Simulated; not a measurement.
# H2Sm, PBE: a self-consistent calculation at fixed positions

Program: an electronic-structure code (development build), plane waves with its own PAW datasets. The cell is a known structure type with other elements put in, then strained and with its atoms displaced. It was generated, and needn't be a real material.

## Input

Lengths are in Å, energies in eV and positions fractional. Keys for the starting density, mixing and convergence are left out.

```yaml
crystal:
  lattice:
    - [3.997492, 0.090449, 0.054868]
    - [-1.920415, 3.367224, 0.014087]
    - [0.039383, 0.034414, 2.828735]
  atoms:
    - { symbol: H, position: [0.335853, 0.681646, 0.448433] }
    - { symbol: H, position: [0.657784, 0.314855, 0.502073] }
    - { symbol: Sm, position: [0.997254, 0.065293, 0.03745] }
kpoints:
  mp_grid: { grid: [5, 5, 6], shift: [0.0, 0.0, 0.5] }
magnetization:
  spin_polarized: false
scf:
  occupations: { method: fermi_dirac }
  lower_state_search: "off"
hamiltonian:
  pseudopotentials: { kind: paw }
  xc: pbe
basis:
  ecutwfc: 420
```

## Result

- Free energy: -8272.3467 eV per cell, -2757.4489 eV per atom (its zero depends on the PAW datasets)
- Energy extrapolated to zero smearing: -8272.0002 eV per cell
- Valence electrons: 18
- k-points at the start of the run: 75
- Spin: not polarised

Electrons near each atom are the smooth valence density's integral over a sphere (radii in Å: H 0.66, Sm 1.40). The spheres may overlap, only waves up to 11 Å⁻¹ are summed, and the values aren't ionic charges.

| Atom | Electrons |
|---|---|
| H 1 | 0.60 |
| H 2 | 0.60 |
| Sm 3 | 13.85 |

Long-wave Fourier components of the smooth valence density, as the integral over the cell of the density times exp(-iG·r), in electrons:

| h k l | d, Å | Re | Im |
|---|---|---|---|
| 1 0 0 | 3.516 | 9.19 | 0.16 |
| 0 1 0 | 3.409 | 8.33 | -3.94 |
| 1 -1 0 | 3.380 | 7.95 | 4.06 |
| 0 0 1 | 2.827 | 6.47 | -2.13 |
| 1 0 1 | 2.243 | 6.33 | -1.25 |
| 0 1 1 | 2.202 | 5.34 | -3.44 |
| 1 -1 1 | 2.181 | 6.47 | 1.23 |
| 1 0 -1 | 2.166 | 6.28 | 1.34 |
| 1 -1 -1 | 2.157 | 4.95 | 3.47 |
| 0 1 -1 | 2.152 | 5.90 | -1.03 |
| 1 1 0 | 2.015 | 5.77 | -1.97 |
| 2 -1 0 | 1.997 | 5.56 | 2.22 |
| 1 -2 0 | 1.938 | 4.11 | 3.60 |
| 2 0 0 | 1.758 | 3.70 | 0.13 |

This state isn't known to be the ground state. Spin polarisation was switched off, and a magnetic state may lie much lower.
